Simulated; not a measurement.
# V4Li4Gd4, PBE +U: a self-consistent calculation at fixed positions

Program: an electronic-structure code (development build), plane waves with its own PAW datasets. The cell is a known structure type with other elements put in, at an estimated volume. It was generated, and needn't be a real material.

## Input

Lengths are in Å, energies in eV and positions fractional. Keys for the starting density, mixing and convergence are left out.

```yaml
crystal:
  lattice:
    - [4.21397589, 4.21397589, 0.0]
    - [4.21397589, -4.21397589, 0.0]
    - [0.0, 0.0, 7.10871245]
  atoms:
    - { symbol: V, position: [0.0, 0.75, 0.5], spin: 2.0 }
    - { symbol: V, position: [0.5, 0.25, 0.5], spin: -2.0 }
    - { symbol: V, position: [0.0, 0.25, 0.5], spin: 2.0 }
    - { symbol: V, position: [0.5, 0.75, 0.5], spin: -2.0 }
    - { symbol: Li, position: [0.25, 0.0, 0.153] }
    - { symbol: Li, position: [0.75, 0.5, 0.153] }
    - { symbol: Li, position: [0.25, 0.5, 0.847] }
    - { symbol: Li, position: [0.75, 0.0, 0.847] }
    - { symbol: Gd, position: [0.25, 0.0, 0.721], spin: 7.0 }
    - { symbol: Gd, position: [0.75, 0.5, 0.721], spin: -7.0 }
    - { symbol: Gd, position: [0.25, 0.5, 0.279], spin: 7.0 }
    - { symbol: Gd, position: [0.75, 0.0, 0.279], spin: -7.0 }
kpoints:
  mp_grid: { grid: [3, 3, 3], shift: [0.5, 0.5, 0.5] }
magnetization:
  spin_polarized: true
scf:
  occupations: { method: gaussian, width: 0.02 }
hamiltonian:
  pseudopotentials: { kind: paw }
  xc: pbe
  hubbard:
    projectors: atomic
    sites:
      - { species: Gd, l: f, u_eff: 2.84 }
      - { species: V, l: d, u_eff: 6.77 }
basis:
  ecutwfc: 420
```

## Result

- Free energy: -49769.2050 eV per cell, -4147.4338 eV per atom (its zero depends on the PAW datasets)
- Energy extrapolated to zero smearing: -49769.2048 eV per cell
- Valence electrons: 136
- k-points at the start of the run: 8
- Spin: collinear
- Total spin moment of the cell: about 0.0 μB

Electrons near each atom are the smooth valence density's integral over a sphere (radii in Å: V 1.40, Li 1.40, Gd 1.40). The spheres may overlap, only waves up to 11 Å⁻¹ are summed, and the values aren't ionic charges. The spin moments are the program's own, from other spheres that don't overlap.

| Atom | Electrons | Spin moment, μB |
|---|---|---|
| V 1 | 12.48 | 3.28 |
| V 2 | 12.48 | -3.28 |
| V 3 | 12.48 | 3.28 |
| V 4 | 12.48 | -3.28 |
| Li 5 | 2.64 | 0.03 |
| Li 6 | 2.64 | -0.03 |
| Li 7 | 2.64 | 0.03 |
| Li 8 | 2.64 | -0.03 |
| Gd 9 | 16.00 | 7.06 |
| Gd 10 | 16.00 | -7.06 |
| Gd 11 | 16.00 | 7.06 |
| Gd 12 | 16.00 | -7.06 |

Long-wave Fourier components of the smooth valence density, as its integral over the cell times exp(-iG·r), in electrons:

| h k l | d, Å | Re | Im |
|---|---|---|---|
| 0 0 1 | 7.109 | -53.1 | 0.00 |
| 1 1 1 | 3.625 | 40.4 | -0.01 |
| 1 1 -1 | 3.625 | -40.4 | 0.01 |
| 1 -1 1 | 3.625 | 40.4 | -0.01 |
| 1 -1 -1 | 3.625 | -40.4 | 0.01 |
| 0 0 2 | 3.554 | -9.00 | 0.00 |
| 0 2 0 | 2.980 | 14.5 | 0.00 |
| 2 0 0 | 2.980 | -14.8 | 0.01 |
| 0 2 1 | 2.748 | 28.6 | 0.00 |
| 0 2 -1 | 2.748 | 28.6 | 0.00 |
| 2 0 1 | 2.748 | -28.2 | 0.00 |
| 2 0 -1 | 2.748 | -28.2 | 0.00 |
| 1 1 2 | 2.717 | -20.0 | 0.05 |
| 1 1 -2 | 2.717 | 20.0 | -0.05 |

A later search on this cell and these settings reached a state 6.8 meV per atom lower, so the state above isn't the ground state.
